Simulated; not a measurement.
# Na2As4Sn2Cs4, r2SCAN: a self-consistent calculation at fixed positions

Program: an electronic-structure code (development build), plane waves with its own PAW datasets. The cell is a known structure type with other elements put in, at an estimated volume, with no exact symmetry. It was generated, and needn't be a real material.

## Input

Lengths are in Å, energies in eV and positions fractional. Keys for the starting density, mixing and convergence are left out.

```yaml
crystal:
  lattice:
    - [-0.04498753, 0.02894676, 7.13475007]
    - [7.31548364, -0.01473335, -0.04490746]
    - [3.66360141, 8.33485643, -3.55720652]
  atoms:
    - { symbol: Na, position: [0.24743, 0.006803, 0.011882] }
    - { symbol: Na, position: [0.765408, 0.987323, 0.016979] }
    - { symbol: As, position: [0.603137, 0.619884, 0.20882] }
    - { symbol: As, position: [0.400783, 0.398273, 0.792593] }
    - { symbol: As, position: [0.899612, 0.815422, 0.801636] }
    - { symbol: As, position: [0.085378, 0.175901, 0.206902] }
    - { symbol: Sn, position: [0.76827, 0.501186, 0.01303] }
    - { symbol: Sn, position: [0.258382, 0.506388, 0.988625] }
    - { symbol: Cs, position: [0.810468, 0.419893, 0.644786] }
    - { symbol: Cs, position: [0.17665, 0.566677, 0.349331] }
    - { symbol: Cs, position: [0.680741, 0.058454, 0.352412] }
    - { symbol: Cs, position: [0.317779, 0.934776, 0.637347] }
kpoints:
  mp_grid: { grid: [3, 3, 2], shift: [0.0, 0.5, 0.0] }
magnetization:
  spin_polarized: false
scf:
  occupations: { method: fermi_dirac }
  lower_state_search: "off"
hamiltonian:
  pseudopotentials: { kind: paw }
  xc: r2scan
basis:
  ecutwfc: 500
```

## Result

- Free energy: -57262.2561 eV per cell, -4771.8547 eV per atom (its zero depends on the PAW datasets)
- Energy extrapolated to zero smearing: -57262.1943 eV per cell
- Valence electrons: 142
- k-points at the start of the run: 10
- Spin: not polarised

Electrons near each atom are the smooth valence density's integral over a sphere (radii in Å: Na 1.40, As 1.40, Sn 1.40, Cs 1.40). The spheres may overlap, only waves up to 11 Å⁻¹ are summed, and the values aren't ionic charges.

| Atom | Electrons |
|---|---|
| Na 1 | 8.21 |
| Na 2 | 8.23 |
| As 3 | 13.92 |
| As 4 | 13.92 |
| As 5 | 13.92 |
| As 6 | 13.94 |
| Sn 7 | 12.09 |
| Sn 8 | 12.09 |
| Cs 9 | 6.69 |
| Cs 10 | 6.69 |
| Cs 11 | 6.69 |
| Cs 12 | 6.69 |

Long-wave Fourier components of the smooth valence density, as its integral over the cell times exp(-iG·r), in electrons:

| h k l | d, Å | Re | Im |
|---|---|---|---|
| 0 0 1 | 8.356 | 39.8 | -2.42 |
| 0 1 0 | 6.711 | -17.1 | 2.17 |
| 0 1 1 | 6.692 | -16.7 | -1.11 |
| 1 0 0 | 6.580 | 2.36 | 1.46 |
| 1 0 -1 | 6.543 | -0.29 | 2.19 |
| 1 -1 -1 | 5.139 | -0.43 | 0.09 |
| 1 1 0 | 5.076 | 1.97 | -0.64 |
| 0 1 -1 | 4.440 | -2.55 | 4.50 |
| 0 1 2 | 4.424 | -2.65 | -2.77 |
| 1 0 1 | 4.408 | 5.32 | -0.90 |
| 1 -1 0 | 4.394 | 31.3 | 1.64 |
| 1 0 -2 | 4.374 | -1.90 | -1.40 |
| 1 -1 -2 | 4.361 | -26.5 | -3.94 |
| 1 1 1 | 4.344 | -31.6 | 1.92 |

This state isn't known to be the ground state.
